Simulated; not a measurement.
# Pb4Ti2, PBE with spin-orbit coupling: a self-consistent calculation at fixed positions

Program: an electronic-structure code (development build), plane waves with its own PAW datasets. The cell is a known structure type with other elements put in, at an estimated volume. It was generated, and needn't be a real material.

## Input

Lengths are in Å, energies in eV and positions fractional. Keys for the starting density, mixing and convergence are left out.

```yaml
crystal:
  lattice:
    - [-3.47991266, 3.47991266, 2.96369261]
    - [3.47991266, -3.47991266, 2.96369261]
    - [3.47991266, 3.47991266, -2.96369261]
  atoms:
    - { symbol: Pb, position: [0.658, 0.158, 0.816] }
    - { symbol: Pb, position: [0.158, 0.342, 0.5] }
    - { symbol: Pb, position: [0.342, 0.842, 0.184] }
    - { symbol: Pb, position: [0.842, 0.658, 0.5] }
    - { symbol: Ti, position: [0.25, 0.25, 0.0], spin: 1, spin_axis: [0.60575, 0.60575, -0.51589] }
    - { symbol: Ti, position: [0.75, 0.75, 0.0], spin: -1, spin_axis: [0.60575, 0.60575, -0.51589] }
kpoints:
  mp_grid: { grid: [4, 4, 4], shift: [0.5, 0.5, 0.5] }
magnetization:
  noncollinear: true
  spin_orbit: true
scf:
  occupations: { method: fermi_dirac, width: 0.0352 }
hamiltonian:
  pseudopotentials: { kind: paw_fr }
  xc: pbe
basis:
  ecutwfc: 420
```

## Result

- Free energy: -52779.4927 eV per cell, -8796.5821 eV per atom (its zero depends on the PAW datasets)
- Energy extrapolated to zero smearing: -52779.4776 eV per cell
- Valence electrons: 80
- k-points at the start of the run: 40
- Spin: spinor wavefunctions, with every site's spin moment under 0.01 μB

Electrons near each atom are the smooth valence density's integral over a sphere (radii in Å: Pb 1.40, Ti 1.40). The spheres may overlap, only waves up to 11 Å⁻¹ are summed, and the values aren't ionic charges.

| Atom | Electrons |
|---|---|
| Pb 1 | 12.14 |
| Pb 2 | 12.14 |
| Pb 3 | 12.14 |
| Pb 4 | 12.14 |
| Ti 5 | 10.76 |
| Ti 6 | 10.76 |

Long-wave Fourier components of the smooth valence density, as its integral over the cell times exp(-iG·r), in electrons:

| h k l | d, Å | Re | Im |
|---|---|---|---|
| 0 0 1 | 4.921 | 6.56 | 0.00 |
| 1 -1 0 | 4.921 | 6.56 | 0.00 |
| 1 -1 -1 | 3.480 | 2.32 | 0.00 |
| 1 -1 1 | 3.480 | 2.32 | 0.00 |
| 1 1 -1 | 2.964 | 15.4 | 0.00 |
| 0 1 1 | 2.756 | 20.9 | 0.00 |
| 0 1 -2 | 2.756 | -20.9 | 0.00 |
| 1 0 1 | 2.756 | -20.9 | 0.00 |
| 1 0 -2 | 2.756 | 20.9 | 0.00 |
| 1 -2 0 | 2.756 | -20.9 | 0.00 |
| 1 -2 1 | 2.756 | 20.9 | 0.00 |
| 2 -1 0 | 2.756 | 20.9 | 0.00 |
| 2 -1 -1 | 2.756 | -20.9 | 0.00 |
| 0 2 -1 | 2.539 | -19.7 | 0.00 |

This state isn't known to be the ground state.
